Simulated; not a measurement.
# Sn2P2O6H2, a composed functional: a self-consistent calculation at fixed positions

Program: an electronic-structure code (development build), plane waves with its own PAW datasets. The cell is strained, with displaced atoms. It was generated, and needn't be a real material.

## Input

Lengths are in Å, energies in eV and positions fractional. Keys for the starting density, mixing and convergence are left out.

```yaml
crystal:
  lattice:
    - [4.547558, 0.003077, 4.055699]
    - [3.483021, -6.067304, -0.048184]
    - [2.378876, -0.025775, -4.096559]
  atoms:
    - { symbol: Sn, position: [0.752435, 0.272581, 0.828746] }
    - { symbol: Sn, position: [0.031227, 0.733957, 0.59979] }
    - { symbol: P, position: [0.378578, 0.278304, 0.264449] }
    - { symbol: P, position: [0.642805, 0.730005, 0.042806] }
    - { symbol: O, position: [0.598684, 0.150613, 0.185011] }
    - { symbol: O, position: [0.754318, 0.843903, 0.830612] }
    - { symbol: O, position: [0.140919, 0.443251, 0.959034] }
    - { symbol: O, position: [0.560431, 0.573156, 0.898321] }
    - { symbol: O, position: [0.41484, 0.390481, 0.486393] }
    - { symbol: O, position: [0.779843, 0.617315, 0.362519] }
    - { symbol: H, position: [0.274047, 0.146356, 0.371667] }
    - { symbol: H, position: [0.400159, 0.855468, 0.017712] }
kpoints:
  mp_grid: { grid: [4, 3, 4], shift: [0.0, 0.5, 0.0] }
magnetization:
  spin_polarized: false
scf:
  occupations: { method: fermi_dirac, width: 0.0332 }
  lower_state_search: "off"
hamiltonian:
  pseudopotentials: { kind: paw }
  xc:
    exchange: { pbe: { weight: 1.0, kappa: 0.673, mu: 0.2733 } }
    correlation: pbesol
basis:
  ecutwfc: 420
```

## Result

- Free energy: -17143.8916 eV per cell, -1428.6576 eV per atom (its zero depends on the PAW datasets)
- Energy extrapolated to zero smearing: -17143.8916 eV per cell
- Valence electrons: 76
- k-points at the start of the run: 26
- Spin: not polarised

Electrons near each atom are the smooth valence density's integral over a sphere (radii in Å: Sn 1.40, P 1.39, O 0.95, H 0.66). The spheres may overlap, only waves up to 11 Å⁻¹ are summed, and the values aren't ionic charges.

| Atom | Electrons |
|---|---|
| Sn 1 | 12.21 |
| Sn 2 | 12.17 |
| P 3 | 8.84 |
| P 4 | 9.09 |
| O 5 | 5.94 |
| O 6 | 5.89 |
| O 7 | 5.87 |
| O 8 | 5.85 |
| O 9 | 5.97 |
| O 10 | 6.03 |
| H 11 | 0.83 |
| H 12 | 0.81 |

Long-wave Fourier components of the smooth valence density, as its integral over the cell times exp(-iG·r), in electrons:

| h k l | d, Å | Re | Im |
|---|---|---|---|
| 0 1 0 | 6.056 | -15.2 | 0.96 |
| 1 1 0 | 5.357 | -0.91 | 17.8 |
| 1 0 0 | 5.352 | -3.82 | 17.1 |
| 0 1 1 | 4.349 | -5.03 | -10.4 |
| 0 0 1 | 4.317 | 4.55 | 10.7 |
| 1 0 -1 | 4.082 | -0.52 | -0.72 |
| 1 -1 -1 | 3.399 | -1.78 | 20.7 |
| 1 1 -1 | 3.371 | 1.36 | -20.1 |
| 1 1 1 | 3.352 | -1.14 | 0.63 |
| 1 2 0 | 3.346 | 1.05 | -8.82 |
| 1 -1 0 | 3.342 | 1.73 | -8.60 |
| 0 2 1 | 3.063 | -5.95 | -5.87 |
| 0 1 -1 | 3.029 | 5.06 | -4.23 |
| 0 2 0 | 3.028 | -15.0 | -0.03 |

This state isn't known to be the ground state.
